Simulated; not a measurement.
# KF6RhNa, a composed functional: a self-consistent calculation at fixed positions

Program: an electronic-structure code (development build), plane waves with its own PAW datasets. The cell is a crystal's, with a point defect. It was generated, and needn't be a real material.

## Input

Lengths are in Å, energies in eV and positions fractional. Keys for the starting density, mixing and convergence are left out.

```yaml
crystal:
  lattice:
    - [-0.101959, 4.232274, 4.318582]
    - [4.297876, 0.094431, 4.122192]
    - [4.382692, 4.1207, 0.009615]
  atoms:
    - { symbol: K, position: [0.749469, 0.733217, 0.794817] }
    - { symbol: F, position: [0.765441, 0.214075, 0.254988] }
    - { symbol: F, position: [0.237393, 0.747137, 0.250894] }
    - { symbol: F, position: [0.2421, 0.742529, 0.795836] }
    - { symbol: F, position: [0.749999, 0.242415, 0.7519] }
    - { symbol: F, position: [0.206907, 0.252923, 0.795777] }
    - { symbol: F, position: [0.798289, 0.701356, 0.232912] }
    - { symbol: Rh, position: [0.013866, 0.02612, 0.985775] }
    - { symbol: Na, position: [0.51663, 0.430285, 0.541538] }
kpoints:
  mp_grid: { grid: [4, 4, 4], shift: [0.0, 0.0, 0.5] }
magnetization:
  spin_polarized: false
scf:
  occupations: { method: fermi_dirac }
  lower_state_search: "off"
hamiltonian:
  pseudopotentials: { kind: paw }
  xc: { exchange: r2scan, correlation: pbesol }
total_charge: 1
basis:
  ecutwfc: 500
```

## Result

- Free energy: -14328.8338 eV per cell, -1592.0926 eV per atom (its zero depends on the PAW datasets)
- Energy extrapolated to zero smearing: -14328.6546 eV per cell
- Valence electrons: 76
- k-points at the start of the run: 32
- Spin: not polarised

Electrons near each atom are the smooth valence density's integral over a sphere (radii in Å: K 1.40, F 0.96, Rh 1.40, Na 1.40). The spheres may overlap, only waves up to 11 Å⁻¹ are summed, and the values aren't ionic charges.

| Atom | Electrons |
|---|---|
| K 1 | 7.79 |
| F 2 | 6.62 |
| F 3 | 6.60 |
| F 4 | 6.58 |
| F 5 | 6.66 |
| F 6 | 6.75 |
| F 7 | 6.56 |
| Rh 8 | 16.16 |
| Na 9 | 8.74 |

Long-wave Fourier components of the smooth valence density, as its integral over the cell times exp(-iG·r), in electrons:

| h k l | d, Å | Re | Im |
|---|---|---|---|
| 1 0 0 | 5.055 | 11.0 | 6.59 |
| 1 1 1 | 4.903 | 5.74 | -9.38 |
| 0 0 1 | 4.874 | 12.1 | 9.12 |
| 0 1 0 | 4.751 | 4.79 | 1.23 |
| 0 1 1 | 4.388 | 25.7 | 2.75 |
| 1 1 0 | 4.209 | 25.4 | -0.69 |
| 1 0 1 | 4.125 | 25.2 | -4.81 |
| 1 0 -1 | 3.105 | 12.6 | -1.01 |
| 2 1 1 | 3.022 | 11.0 | -5.80 |
| 1 -1 0 | 3.009 | 9.19 | -3.12 |
| 1 1 2 | 3.002 | 10.7 | -3.22 |
| 1 2 1 | 2.974 | 10.4 | -2.18 |
| 0 1 -1 | 2.876 | 8.33 | 3.74 |
| 1 -1 -1 | 2.668 | 7.68 | -3.18 |

This state isn't known to be the ground state.
